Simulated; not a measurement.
# P2Co2Ca, LDA: a self-consistent calculation at fixed positions

Program: an electronic-structure code (development build), plane waves with its own PAW datasets. The cell is a known structure type with other elements put in, at an estimated volume. It was generated, and needn't be a real material.

## Input

Lengths are in Å, energies in eV and positions fractional. Keys for the starting density, mixing and convergence are left out.

```yaml
crystal:
  lattice:
    - [0.0, 3.807752, 0.0]
    - [3.807752, 0.0, 0.0]
    - [1.903876, 1.903876, -4.93131]
  atoms:
    - { symbol: P, position: [0.3643, 0.3643, 0.2714] }
    - { symbol: P, position: [0.6357, 0.6357, 0.7286] }
    - { symbol: Co, position: [0.75, 0.25, 0.5] }
    - { symbol: Co, position: [0.25, 0.75, 0.5] }
    - { symbol: Ca, position: [0.0, 0.0, 0.0] }
kpoints:
  mp_grid: { grid: [5, 5, 4], shift: [0.5, 0.5, 0.0] }
magnetization:
  spin_polarized: false
scf:
  occupations: { method: fermi_dirac, width: 0.0118 }
  lower_state_search: "off"
hamiltonian:
  pseudopotentials: { kind: paw }
  xc: lda
basis:
  ecutwfc: 420
```

## Result

- Free energy: -13354.9754 eV per cell, -2670.9951 eV per atom (its zero depends on the PAW datasets)
- Energy extrapolated to zero smearing: -13354.9731 eV per cell
- Valence electrons: 54
- k-points at the start of the run: 33
- Spin: not polarised

Electrons near each atom are the smooth valence density's integral over a sphere (radii in Å: P 1.39, Co 1.39, Ca 1.40). The spheres may overlap, only waves up to 11 Å⁻¹ are summed, and the values aren't ionic charges.

| Atom | Electrons |
|---|---|
| P 1 | 5.05 |
| P 2 | 5.05 |
| Co 3 | 17.38 |
| Co 4 | 17.38 |
| Ca 5 | 8.65 |

Long-wave Fourier components of the smooth valence density, as its integral over the cell times exp(-iG·r), in electrons:

| h k l | d, Å | Re | Im |
|---|---|---|---|
| 0 0 1 | 4.931 | -23.3 | 0.00 |
| 0 1 0 | 3.552 | 3.28 | 0.00 |
| 0 1 1 | 3.552 | 3.28 | 0.00 |
| 1 0 0 | 3.552 | 3.28 | 0.00 |
| 1 0 1 | 3.552 | 3.28 | 0.00 |
| 1 1 1 | 2.692 | -16.1 | 0.00 |
| 1 -1 0 | 2.692 | -16.1 | 0.00 |
| 0 1 2 | 2.488 | 6.47 | 0.00 |
| 0 1 -1 | 2.488 | 6.47 | 0.00 |
| 1 0 2 | 2.488 | 6.47 | 0.00 |
| 1 0 -1 | 2.488 | 6.47 | 0.00 |
| 0 0 2 | 2.466 | 25.0 | 0.00 |
| 1 1 0 | 2.363 | 26.0 | 0.00 |
| 1 1 2 | 2.363 | 26.0 | 0.00 |

This state isn't known to be the ground state.
